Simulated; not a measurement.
# CdN2Br2, a composed functional: a self-consistent calculation at fixed positions

Program: an electronic-structure code (development build), plane waves with its own PAW datasets. The cell is a known structure type with other elements put in, at an estimated volume. It was generated, and needn't be a real material.

## Input

Lengths are in Å, energies in eV and positions fractional. Keys for the starting density, mixing and convergence are left out.

```yaml
crystal:
  lattice:
    - [-4.139204, 0.0, 0.0]
    - [0.0, -4.332707, 4.274813]
    - [0.0, 4.332707, 4.274813]
  atoms:
    - { symbol: Cd, position: [0.0, 0.0, 0.0] }
    - { symbol: "N", position: [0.0, 0.75, 0.25] }
    - { symbol: "N", position: [0.0, 0.25, 0.75] }
    - { symbol: Br, position: [0.5, 0.226, 0.226] }
    - { symbol: Br, position: [0.5, 0.774, 0.774] }
kpoints:
  mp_grid: { grid: [4, 3, 3], shift: [0.0, 0.5, 0.5] }
magnetization:
  spin_polarized: false
scf:
  occupations: { method: fermi_dirac }
  lower_state_search: "off"
hamiltonian:
  pseudopotentials: { kind: paw }
  xc: { exchange: rpw86, correlation: none }
basis:
  ecutwfc: 420
```

## Result

- Free energy: -14529.2848 eV per cell, -2905.8570 eV per atom (its zero depends on the PAW datasets)
- Energy extrapolated to zero smearing: -14529.0381 eV per cell
- Valence electrons: 44
- k-points at the start of the run: 12
- Spin: not polarised

Electrons near each atom are the smooth valence density's integral over a sphere (radii in Å: Cd 1.40, N 1.02, Br 1.40). The spheres may overlap, only waves up to 11 Å⁻¹ are summed, and the values aren't ionic charges.

| Atom | Electrons |
|---|---|
| Cd 1 | 18.73 |
| N 2 | 4.16 |
| N 3 | 4.16 |
| Br 4 | 5.84 |
| Br 5 | 5.84 |

Long-wave Fourier components of the smooth valence density, as its integral over the cell times exp(-iG·r), in electrons:

| h k l | d, Å | Re | Im |
|---|---|---|---|
| 0 0 1 | 6.086 | 19.3 | 0.00 |
| 0 1 0 | 6.086 | 19.3 | 0.00 |
| 0 1 -1 | 4.333 | 16.9 | 0.00 |
| 0 1 1 | 4.275 | 15.5 | 0.00 |
| 1 0 0 | 4.139 | 15.0 | 0.00 |
| 1 0 1 | 3.423 | 13.4 | 0.00 |
| 1 0 -1 | 3.423 | 13.4 | 0.00 |
| 1 1 0 | 3.423 | 13.4 | 0.00 |
| 1 -1 0 | 3.423 | 13.4 | 0.00 |
| 0 0 2 | 3.043 | 1.71 | 0.00 |
| 0 2 0 | 3.043 | 1.71 | 0.00 |
| 1 1 -1 | 2.993 | 1.50 | 0.00 |
| 1 -1 1 | 2.993 | 1.50 | 0.00 |
| 1 1 1 | 2.974 | 24.9 | 0.00 |

This state isn't known to be the ground state.
